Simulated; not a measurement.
# Rh4Bi3, PBE: a self-consistent calculation at fixed positions

Program: an electronic-structure code (development build), plane waves with its own PAW datasets. The cell is a crystal's, with a point defect. It was generated, and needn't be a real material.

## Input

Lengths are in Å, energies in eV and positions fractional. Keys for the starting density, mixing and convergence are left out.

```yaml
crystal:
  lattice:
    - [6.297486, 3.539577, -0.058171]
    - [-2.157988, 3.641468, 0.006693]
    - [-0.044861, -0.015211, 5.672277]
  atoms:
    - { symbol: Rh, position: [0.944905, 0.954046, 1.3e-05] }
    - { symbol: Rh, position: [0.508993, 0.522953, 0.969896] }
    - { symbol: Rh, position: [0.977569, 0.957903, 0.514186] }
    - { symbol: Rh, position: [0.519375, 0.504322, 0.42877] }
    - { symbol: Bi, position: [0.167372, 0.476422, 0.275734] }
    - { symbol: Bi, position: [0.651655, 0.00381, 0.298747] }
    - { symbol: Bi, position: [0.346385, 0.040042, 0.810185] }
kpoints:
  mp_grid: { grid: [3, 4, 3], shift: [0.0, 0.0, 0.5] }
magnetization:
  spin_polarized: false
scf:
  occupations: { method: methfessel_paxton, width: 0.1303 }
  lower_state_search: "off"
hamiltonian:
  pseudopotentials: { kind: paw }
  xc: pbe
basis:
  ecutwfc: 420
```

## Result

- Free energy: -62797.5008 eV per cell, -8971.0715 eV per atom (its zero depends on the PAW datasets)
- Energy extrapolated to zero smearing: -62797.5014 eV per cell
- Valence electrons: 113
- k-points at the start of the run: 19
- Spin: not polarised

Electrons near each atom are the smooth valence density's integral over a sphere (radii in Å: Rh 1.40, Bi 1.40). The spheres may overlap, only waves up to 11 Å⁻¹ are summed, and the values aren't ionic charges.

| Atom | Electrons |
|---|---|
| Rh 1 | 15.94 |
| Rh 2 | 16.29 |
| Rh 3 | 16.06 |
| Rh 4 | 16.51 |
| Bi 5 | 12.79 |
| Bi 6 | 13.15 |
| Bi 7 | 12.88 |

Long-wave Fourier components of the smooth valence density, as its integral over the cell times exp(-iG·r), in electrons:

| h k l | d, Å | Re | Im |
|---|---|---|---|
| 1 0 0 | 7.221 | -9.47 | -1.21 |
| 0 0 1 | 5.672 | 0.12 | -14.6 |
| 1 0 -1 | 4.496 | -10.9 | -1.94 |
| 1 0 1 | 4.426 | 4.76 | -3.04 |
| 0 1 0 | 4.232 | 9.27 | 5.14 |
| 1 -1 0 | 3.688 | 37.0 | 6.69 |
| 1 1 0 | 3.615 | 27.2 | 16.8 |
| 2 0 0 | 3.611 | 34.2 | -1.20 |
| 0 1 1 | 3.397 | 1.14 | 13.2 |
| 0 1 -1 | 3.387 | 0.88 | -10.9 |
| 1 -1 -1 | 3.107 | -18.4 | -5.18 |
| 1 -1 1 | 3.077 | 22.0 | 0.97 |
| 2 0 -1 | 3.068 | 21.7 | 9.20 |
| 1 1 -1 | 3.056 | -17.3 | -5.08 |

This state isn't known to be the ground state.
